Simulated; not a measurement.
# TePr, PBE: a self-consistent calculation at fixed positions

Program: an electronic-structure code (development build), plane waves with its own PAW datasets. The cell is a known structure type with other elements put in, at an estimated volume. It was generated, and needn't be a real material.

## Input

Lengths are in Å, energies in eV and positions fractional. Keys for the starting density, mixing and convergence are left out.

```yaml
crystal:
  lattice:
    - [4.003963, 0.0, 0.0]
    - [0.0, 4.003963, 0.0]
    - [0.0, 0.0, 4.003963]
  atoms:
    - { symbol: Te, position: [0.0, 0.0, 0.0] }
    - { symbol: Pr, position: [0.5, 0.5, 0.5] }
kpoints:
  mp_grid: { grid: [5, 5, 5], shift: [0.5, 0.5, 0.5] }
magnetization:
  spin_polarized: false
scf:
  occupations: { method: fermi_dirac }
  lower_state_search: "off"
hamiltonian:
  pseudopotentials: { kind: paw }
  xc: pbe
basis:
  ecutwfc: 420
```

## Result

- Free energy: -13916.4411 eV per cell, -6958.2206 eV per atom (its zero depends on the PAW datasets)
- Energy extrapolated to zero smearing: -13916.1524 eV per cell
- Valence electrons: 29
- k-points at the start of the run: 10
- Spin: not polarised

Electrons near each atom are the smooth valence density's integral over a sphere (radii in Å: Te 1.40, Pr 1.40). The spheres may overlap, only waves up to 11 Å⁻¹ are summed, and the values aren't ionic charges.

| Atom | Electrons |
|---|---|
| Te 1 | 14.15 |
| Pr 2 | 10.38 |

Long-wave Fourier components of the smooth valence density, as its integral over the cell times exp(-iG·r), in electrons:

| h k l | d, Å | Re | Im |
|---|---|---|---|
| 0 0 1 | 4.004 | 3.87 | 0.00 |
| 0 1 0 | 4.004 | 3.87 | 0.00 |
| 1 0 0 | 4.004 | 3.87 | 0.00 |
| 0 1 1 | 2.831 | 14.1 | 0.00 |
| 0 1 -1 | 2.831 | 14.1 | 0.00 |
| 1 0 1 | 2.831 | 14.1 | 0.00 |
| 1 0 -1 | 2.831 | 14.1 | 0.00 |
| 1 1 0 | 2.831 | 14.1 | 0.00 |
| 1 -1 0 | 2.831 | 14.1 | 0.00 |
| 1 1 1 | 2.312 | 3.52 | 0.00 |
| 1 1 -1 | 2.312 | 3.52 | 0.00 |
| 1 -1 1 | 2.312 | 3.52 | 0.00 |
| 1 -1 -1 | 2.312 | 3.52 | 0.00 |
| 0 0 2 | 2.002 | 8.47 | 0.00 |

This state isn't known to be the ground state.
